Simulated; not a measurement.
# Y2Si4, r2SCAN: a self-consistent calculation at fixed positions

Program: an electronic-structure code (development build), plane waves with its own PAW datasets. The cell is strained, with displaced atoms. It was generated, and needn't be a real material.

## Input

Lengths are in Å, energies in eV and positions fractional. Keys for the starting density, mixing and convergence are left out.

```yaml
crystal:
  lattice:
    - [5.557023, 3.20574, -0.115306]
    - [-1.915727, 3.315528, -0.097485]
    - [-0.009631, -0.127238, 4.073028]
  atoms:
    - { symbol: "Y", position: [0.984588, 0.972974, 0.002276] }
    - { symbol: "Y", position: [0.490319, 0.492981, 0.981257] }
    - { symbol: Si, position: [0.161631, 0.522411, 0.509711] }
    - { symbol: Si, position: [0.674186, 0.003533, 0.462115] }
    - { symbol: Si, position: [0.325414, 0.015257, 0.517502] }
    - { symbol: Si, position: [0.841402, 0.481879, 0.513401] }
kpoints:
  mp_grid: { grid: [3, 5, 5], shift: [0.0, 0.5, 0.5] }
magnetization:
  spin_polarized: false
scf:
  occupations: { method: fermi_dirac }
  lower_state_search: "off"
hamiltonian:
  pseudopotentials: { kind: paw }
  xc: r2scan
basis:
  ecutwfc: 500
```

## Result

- Free energy: -10277.4025 eV per cell, -1712.9004 eV per atom (its zero depends on the PAW datasets)
- Energy extrapolated to zero smearing: -10277.3531 eV per cell
- Valence electrons: 38
- k-points at the start of the run: 38
- Spin: not polarised

Electrons near each atom are the smooth valence density's integral over a sphere (radii in Å: Y 1.40, Si 1.40). The spheres may overlap, only waves up to 11 Å⁻¹ are summed, and the values aren't ionic charges.

| Atom | Electrons |
|---|---|
| Y 1 | 9.11 |
| Y 2 | 9.06 |
| Si 3 | 4.22 |
| Si 4 | 4.05 |
| Si 5 | 4.05 |
| Si 6 | 4.21 |

Long-wave Fourier components of the smooth valence density, as its integral over the cell times exp(-iG·r), in electrons:

| h k l | d, Å | Re | Im |
|---|---|---|---|
| 1 0 0 | 6.412 | 0.47 | 0.29 |
| 0 0 1 | 4.067 | 5.94 | 0.79 |
| 0 1 0 | 3.825 | -0.05 | 0.68 |
| 1 0 -1 | 3.491 | -0.82 | 0.90 |
| 1 0 1 | 3.380 | 0.25 | -0.32 |
| 1 -1 0 | 3.288 | 8.61 | -0.42 |
| 1 1 0 | 3.282 | 8.83 | 2.30 |
| 2 0 0 | 3.206 | 8.47 | 1.83 |
| 0 1 -1 | 2.861 | -0.02 | 1.69 |
| 0 1 1 | 2.718 | 0.06 | -0.18 |
| 1 1 -1 | 2.636 | 9.82 | 1.16 |
| 1 -1 1 | 2.590 | 10.3 | 0.24 |
| 2 0 -1 | 2.563 | 9.96 | 0.86 |
| 1 -1 -1 | 2.525 | 9.36 | -0.61 |

This state isn't known to be the ground state.
